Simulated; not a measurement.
# Sn2Nb2RhPd, PBE: a self-consistent calculation at fixed positions

Program: an electronic-structure code (development build), plane waves with its own PAW datasets. The cell is a crystal's, with a point defect. It was generated, and needn't be a real material.

## Input

Lengths are in Å, energies in eV and positions fractional. Keys for the starting density, mixing and convergence are left out.

```yaml
crystal:
  lattice:
    - [-3.001101, 6.175575, 3.173739]
    - [3.059798, 0.045444, 3.141548]
    - [3.019643, 3.054259, 0.085599]
  atoms:
    - { symbol: Sn, position: [0.124993, 0.351782, 0.270139] }
    - { symbol: Sn, position: [0.648445, 0.876107, 0.238563] }
    - { symbol: Nb, position: [0.969785, 0.026491, 0.946345] }
    - { symbol: Nb, position: [0.47308, 0.471989, 0.061346] }
    - { symbol: Rh, position: [0.260084, 0.805345, 0.444692] }
    - { symbol: Pd, position: [0.752964, 0.217278, 0.565425] }
kpoints:
  mp_grid: { grid: [3, 5, 5], shift: [0.0, 0.0, 0.0] }
magnetization:
  spin_polarized: false
scf:
  occupations: { method: fermi_dirac, width: 0.0316 }
  lower_state_search: "off"
hamiltonian:
  pseudopotentials: { kind: paw }
  xc: pbe
basis:
  ecutwfc: 420
```

## Result

- Free energy: -34523.2876 eV per cell, -5753.8813 eV per atom (its zero depends on the PAW datasets)
- Energy extrapolated to zero smearing: -34523.2766 eV per cell
- Valence electrons: 89
- k-points at the start of the run: 38
- Spin: not polarised

Electrons near each atom are the smooth valence density's integral over a sphere (radii in Å: Sn 1.40, Nb 1.40, Rh 1.40, Pd 1.40). The spheres may overlap, only waves up to 11 Å⁻¹ are summed, and the values aren't ionic charges.

| Atom | Electrons |
|---|---|
| Sn 1 | 13.02 |
| Sn 2 | 13.07 |
| Nb 3 | 11.73 |
| Nb 4 | 11.36 |
| Rh 5 | 16.36 |
| Pd 6 | 17.68 |

Long-wave Fourier components of the smooth valence density, as its integral over the cell times exp(-iG·r), in electrons:

| h k l | d, Å | Re | Im |
|---|---|---|---|
| 1 0 0 | 7.105 | 0.69 | 2.42 |
| 0 1 0 | 3.722 | 8.24 | -5.24 |
| 0 1 1 | 3.689 | 3.15 | 4.13 |
| 1 0 1 | 3.646 | -10.3 | 6.08 |
| 1 1 1 | 3.598 | -8.83 | 25.1 |
| 2 0 0 | 3.552 | -13.0 | -10.4 |
| 1 -1 0 | 3.529 | -6.25 | 20.6 |
| 0 0 1 | 3.468 | -8.95 | -17.4 |
| 1 1 0 | 3.105 | 18.7 | 0.45 |
| 2 0 1 | 3.058 | 16.9 | 4.45 |
| 1 -1 -1 | 3.024 | 19.1 | 6.07 |
| 2 1 1 | 2.879 | -3.47 | 3.47 |
| 2 -1 0 | 2.795 | -6.22 | 2.38 |
| 1 0 -1 | 2.766 | 7.17 | -3.17 |

This state isn't known to be the ground state.
